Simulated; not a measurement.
# Ni3Cu3P3, r2SCAN: a self-consistent calculation at fixed positions

Program: an electronic-structure code (development build), plane waves with its own PAW datasets. The cell is a known structure type with other elements put in, at an estimated volume. It was generated, and needn't be a real material.

## Input

Lengths are in Å, energies in eV and positions fractional. Keys for the starting density, mixing and convergence are left out.

```yaml
crystal:
  lattice:
    - [5.949447, 0.0, 0.0]
    - [-2.974723, 5.152375, 0.0]
    - [0.0, 0.0, 3.562648]
  atoms:
    - { symbol: Ni, position: [0.2515, 0.0, 0.0] }
    - { symbol: Ni, position: [0.7485, 0.7485, 0.0] }
    - { symbol: Ni, position: [0.0, 0.2515, 0.0] }
    - { symbol: Cu, position: [0.5729, 0.0, 0.5] }
    - { symbol: Cu, position: [0.4271, 0.4271, 0.5] }
    - { symbol: Cu, position: [0.0, 0.5729, 0.5] }
    - { symbol: P, position: [0.0, 0.0, 0.5] }
    - { symbol: P, position: [0.3333, 0.6667, 0.0] }
    - { symbol: P, position: [0.6667, 0.3333, 0.0] }
kpoints:
  mp_grid: { grid: [4, 4, 5], shift: [0.0, 0.0, 0.0] }
magnetization:
  spin_polarized: false
scf:
  occupations: { method: methfessel_paxton, width: 0.0802 }
  lower_state_search: "off"
hamiltonian:
  pseudopotentials: { kind: paw }
  xc: r2scan
basis:
  ecutwfc: 500
```

## Result

- Free energy: -39709.0128 eV per cell, -4412.1125 eV per atom (its zero depends on the PAW datasets)
- Energy extrapolated to zero smearing: -39709.0129 eV per cell
- Valence electrons: 126
- k-points at the start of the run: 21
- Spin: not polarised

Electrons near each atom are the smooth valence density's integral over a sphere (radii in Å: Ni 1.38, Cu 1.40, P 1.39). The spheres may overlap, only waves up to 11 Å⁻¹ are summed, and the values aren't ionic charges.

| Atom | Electrons |
|---|---|
| Ni 1 | 18.08 |
| Ni 2 | 18.08 |
| Ni 3 | 18.08 |
| Cu 4 | 18.60 |
| Cu 5 | 18.60 |
| Cu 6 | 18.60 |
| P 7 | 5.01 |
| P 8 | 5.00 |
| P 9 | 5.00 |

Long-wave Fourier components of the smooth valence density, as its integral over the cell times exp(-iG·r), in electrons:

| h k l | d, Å | Re | Im |
|---|---|---|---|
| 1 0 0 | 5.152 | 2.25 | 0.00 |
| 0 1 0 | 5.152 | 2.25 | 0.00 |
| 1 -1 0 | 5.152 | 2.24 | 0.00 |
| 0 0 1 | 3.563 | -0.33 | 0.00 |
| 1 1 0 | 2.975 | -25.9 | -3.12 |
| 2 -1 0 | 2.975 | -25.9 | 3.12 |
| 1 -2 0 | 2.975 | -25.9 | -3.12 |
| 0 1 1 | 2.930 | 21.3 | 0.00 |
| 0 1 -1 | 2.930 | 21.3 | 0.00 |
| 1 0 1 | 2.930 | 21.3 | 0.00 |
| 1 0 -1 | 2.930 | 21.3 | 0.00 |
| 1 -1 1 | 2.930 | 21.3 | 0.00 |
| 1 -1 -1 | 2.930 | 21.3 | 0.00 |
| 2 0 0 | 2.576 | 17.3 | 0.00 |

This state isn't known to be the ground state.
